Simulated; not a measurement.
# WCs3F6, r2SCAN: a self-consistent calculation at fixed positions

Program: an electronic-structure code (development build), plane waves with its own PAW datasets. The cell is a known structure type with other elements put in, at an estimated volume. It was generated, and needn't be a real material.

## Input

Lengths are in Å, energies in eV and positions fractional. Keys for the starting density, mixing and convergence are left out.

```yaml
crystal:
  lattice:
    - [0.0, 4.676994, 4.676994]
    - [4.676994, 0.0, 4.676994]
    - [4.676994, 4.676994, 0.0]
  atoms:
    - { symbol: W, position: [0.0, 0.0, 0.0] }
    - { symbol: Cs, position: [0.25, 0.25, 0.25] }
    - { symbol: Cs, position: [0.75, 0.75, 0.75] }
    - { symbol: Cs, position: [0.5, 0.5, 0.5] }
    - { symbol: F, position: [0.7971, 0.2029, 0.2029] }
    - { symbol: F, position: [0.2029, 0.7971, 0.2029] }
    - { symbol: F, position: [0.2029, 0.7971, 0.7971] }
    - { symbol: F, position: [0.7971, 0.2029, 0.7971] }
    - { symbol: F, position: [0.2029, 0.2029, 0.7971] }
    - { symbol: F, position: [0.7971, 0.7971, 0.2029] }
kpoints:
  mp_grid: { grid: [4, 4, 4], shift: [0.0, 0.0, 0.0] }
magnetization:
  spin_polarized: false
scf:
  occupations: { method: fermi_dirac }
  lower_state_search: "off"
hamiltonian:
  pseudopotentials: { kind: paw }
  xc: r2scan
basis:
  ecutwfc: 500
```

## Result

- Free energy: -32320.3240 eV per cell, -3232.0324 eV per atom (its zero depends on the PAW datasets)
- Energy extrapolated to zero smearing: -32320.1463 eV per cell
- Valence electrons: 83
- k-points at the start of the run: 8
- Spin: not polarised

Electrons near each atom are the smooth valence density's integral over a sphere (radii in Å: W 1.40, Cs 1.40, F 0.96). The spheres may overlap, only waves up to 11 Å⁻¹ are summed, and the values aren't ionic charges.

| Atom | Electrons |
|---|---|
| W 1 | 13.83 |
| Cs 2 | 6.68 |
| Cs 3 | 6.68 |
| Cs 4 | 6.76 |
| F 5 | 6.81 |
| F 6 | 6.81 |
| F 7 | 6.81 |
| F 8 | 6.81 |
| F 9 | 6.81 |
| F 10 | 6.81 |

Long-wave Fourier components of the smooth valence density, as its integral over the cell times exp(-iG·r), in electrons:

| h k l | d, Å | Re | Im |
|---|---|---|---|
| 0 0 1 | 5.401 | 16.4 | 0.00 |
| 0 1 0 | 5.401 | 16.4 | 0.00 |
| 1 0 0 | 5.401 | 16.4 | 0.00 |
| 1 1 1 | 5.401 | 16.4 | 0.00 |
| 0 1 1 | 4.677 | 20.0 | 0.00 |
| 1 0 1 | 4.677 | 20.0 | 0.00 |
| 1 1 0 | 4.677 | 20.0 | 0.00 |
| 1 1 2 | 3.307 | 11.1 | 0.00 |
| 1 2 1 | 3.307 | 11.1 | 0.00 |
| 1 -1 0 | 3.307 | 11.1 | 0.00 |
| 2 1 1 | 3.307 | 11.1 | 0.00 |
| 0 1 -1 | 3.307 | 11.1 | 0.00 |
| 1 0 -1 | 3.307 | 11.1 | 0.00 |
| 1 2 0 | 2.820 | 2.20 | 0.00 |

This state isn't known to be the ground state.
